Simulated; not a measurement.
# Ge8Li4Ca4, a composed functional: a self-consistent calculation at fixed positions

Program: an electronic-structure code (development build), plane waves with its own PAW datasets. The cell is a known structure type with other elements put in, at an estimated volume, with no exact symmetry. It was generated, and needn't be a real material.

## Input

Lengths are in Å, energies in eV and positions fractional. Keys for the starting density, mixing and convergence are left out.

```yaml
crystal:
  lattice:
    - [8.23167261, -0.01979619, 0.12153042]
    - [-0.00964096, 3.85000395, 0.05872491]
    - [0.16219097, 0.16093478, 11.06506101]
  atoms:
    - { symbol: Ge, position: [0.672352, 0.246884, 0.678809] }
    - { symbol: Ge, position: [0.845955, 0.745388, 0.173384] }
    - { symbol: Ge, position: [0.160563, 0.254658, 0.822921] }
    - { symbol: Ge, position: [0.341857, 0.749618, 0.323758] }
    - { symbol: Li, position: [0.987964, 0.245766, 0.614215] }
    - { symbol: Li, position: [0.506431, 0.74231, 0.11858] }
    - { symbol: Li, position: [0.495587, 0.238931, 0.883772] }
    - { symbol: Li, position: [0.004796, 0.755156, 0.38357] }
    - { symbol: Ge, position: [0.218206, 0.247292, 0.439508] }
    - { symbol: Ge, position: [0.275975, 0.76149, 0.940924] }
    - { symbol: Ge, position: [0.716929, 0.246414, 0.065717] }
    - { symbol: Ge, position: [0.774508, 0.739853, 0.561197] }
    - { symbol: Ca, position: [0.13064, 0.2334, 0.135021] }
    - { symbol: Ca, position: [0.368578, 0.756442, 0.632979] }
    - { symbol: Ca, position: [0.636621, 0.245154, 0.356903] }
    - { symbol: Ca, position: [0.861113, 0.742259, 0.864461] }
kpoints:
  mp_grid: { grid: [3, 5, 2], shift: [0.5, 0.0, 0.5] }
magnetization:
  spin_polarized: false
scf:
  occupations: { method: fermi_dirac }
  lower_state_search: "off"
hamiltonian:
  pseudopotentials: { kind: paw }
  xc: { exchange: r2scan, correlation: pbesol }
basis:
  ecutwfc: 500
```

## Result

- Free energy: -42597.9891 eV per cell, -2662.3743 eV per atom (its zero depends on the PAW datasets)
- Energy extrapolated to zero smearing: -42597.9088 eV per cell
- Valence electrons: 164
- k-points at the start of the run: 15
- Spin: not polarised

Electrons near each atom are the smooth valence density's integral over a sphere (radii in Å: Ge 1.40, Li 1.40, Ca 1.40). The spheres may overlap, only waves up to 11 Å⁻¹ are summed, and the values aren't ionic charges.

| Atom | Electrons |
|---|---|
| Ge 1 | 13.08 |
| Ge 2 | 13.07 |
| Ge 3 | 13.03 |
| Ge 4 | 13.04 |
| Li 5 | 2.76 |
| Li 6 | 2.76 |
| Li 7 | 2.71 |
| Li 8 | 2.73 |
| Ge 9 | 13.03 |
| Ge 10 | 13.03 |
| Ge 11 | 13.05 |
| Ge 12 | 13.08 |
| Ca 13 | 8.36 |
| Ca 14 | 8.35 |
| Ca 15 | 8.38 |
| Ca 16 | 8.37 |

Long-wave Fourier components of the smooth valence density, as its integral over the cell times exp(-iG·r), in electrons:

| h k l | d, Å | Re | Im |
|---|---|---|---|
| 0 0 1 | 11.058 | 0.46 | -0.66 |
| 1 0 0 | 8.229 | 0.84 | 0.95 |
| 1 0 1 | 6.697 | 10.2 | 0.39 |
| 1 0 -1 | 6.510 | 11.0 | -0.54 |
| 0 0 2 | 5.529 | 2.02 | -1.07 |
| 1 0 2 | 4.653 | 43.0 | -2.09 |
| 1 0 -2 | 4.528 | -42.5 | -1.10 |
| 2 0 0 | 4.114 | -56.5 | -0.47 |
| 2 0 1 | 3.894 | 9.52 | -3.22 |
| 0 1 0 | 3.849 | 1.11 | -0.02 |
| 2 0 -1 | 3.820 | -7.89 | 1.80 |
| 0 0 3 | 3.686 | -0.61 | -0.62 |
| 0 1 1 | 3.669 | 9.66 | -0.55 |
| 0 1 -1 | 3.602 | -7.83 | 0.40 |

This state isn't known to be the ground state.
